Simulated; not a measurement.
# BeSe, a composed functional: a self-consistent calculation at fixed positions

Program: an electronic-structure code (development build), plane waves with its own PAW datasets. The cell is a known structure type with other elements put in, at an estimated volume. It was generated, and needn't be a real material.

## Input

Lengths are in Å, energies in eV and positions fractional. Keys for the starting density, mixing and convergence are left out.

```yaml
crystal:
  lattice:
    - [0.0, 2.538139, 2.538139]
    - [2.538139, 0.0, 2.538139]
    - [2.538139, 2.538139, 0.0]
  atoms:
    - { symbol: Be, position: [0.0, 0.0, 0.0] }
    - { symbol: Se, position: [0.25, 0.25, 0.25] }
kpoints:
  mp_grid: { grid: [6, 6, 6], shift: [0.0, 0.0, 0.0] }
magnetization:
  spin_polarized: false
scf:
  occupations: { method: fermi_dirac }
  lower_state_search: "off"
hamiltonian:
  pseudopotentials: { kind: paw }
  xc: { exchange: { rpbe: 0.5, pbe: 0.5 }, correlation: pbesol }
basis:
  ecutwfc: 420
```

## Result

- Free energy: -5573.7595 eV per cell, -2786.8798 eV per atom (its zero depends on the PAW datasets)
- Energy extrapolated to zero smearing: -5573.7595 eV per cell
- Valence electrons: 18
- k-points at the start of the run: 16
- Spin: not polarised

Electrons near each atom are the smooth valence density's integral over a sphere (radii in Å: Be 1.31, Se 1.40). The spheres may overlap, only waves up to 11 Å⁻¹ are summed, and the values aren't ionic charges.

| Atom | Electrons |
|---|---|
| Be 1 | 2.27 |
| Se 2 | 15.32 |

Long-wave Fourier components of the smooth valence density, as its integral over the cell times exp(-iG·r), in electrons:

| h k l | d, Å | Re | Im |
|---|---|---|---|
| 0 0 1 | 2.931 | 0.54 | -10.8 |
| 0 1 0 | 2.931 | 0.54 | -10.8 |
| 1 0 0 | 2.931 | 0.54 | -10.8 |
| 1 1 1 | 2.931 | 0.54 | 10.8 |
| 0 1 1 | 2.538 | -9.36 | 0.00 |
| 1 0 1 | 2.538 | -9.36 | 0.00 |
| 1 1 0 | 2.538 | -9.36 | 0.00 |
| 1 2 1 | 1.795 | 6.91 | 0.00 |
| 2 1 1 | 1.795 | 6.91 | 0.00 |
| 0 1 -1 | 1.795 | 6.91 | 0.00 |
| 1 0 -1 | 1.795 | 6.91 | 0.00 |
| 1 1 2 | 1.795 | 6.91 | 0.00 |
| 1 -1 0 | 1.795 | 6.91 | 0.00 |
| 0 1 2 | 1.531 | -0.11 | 5.70 |

This state isn't known to be the ground state.
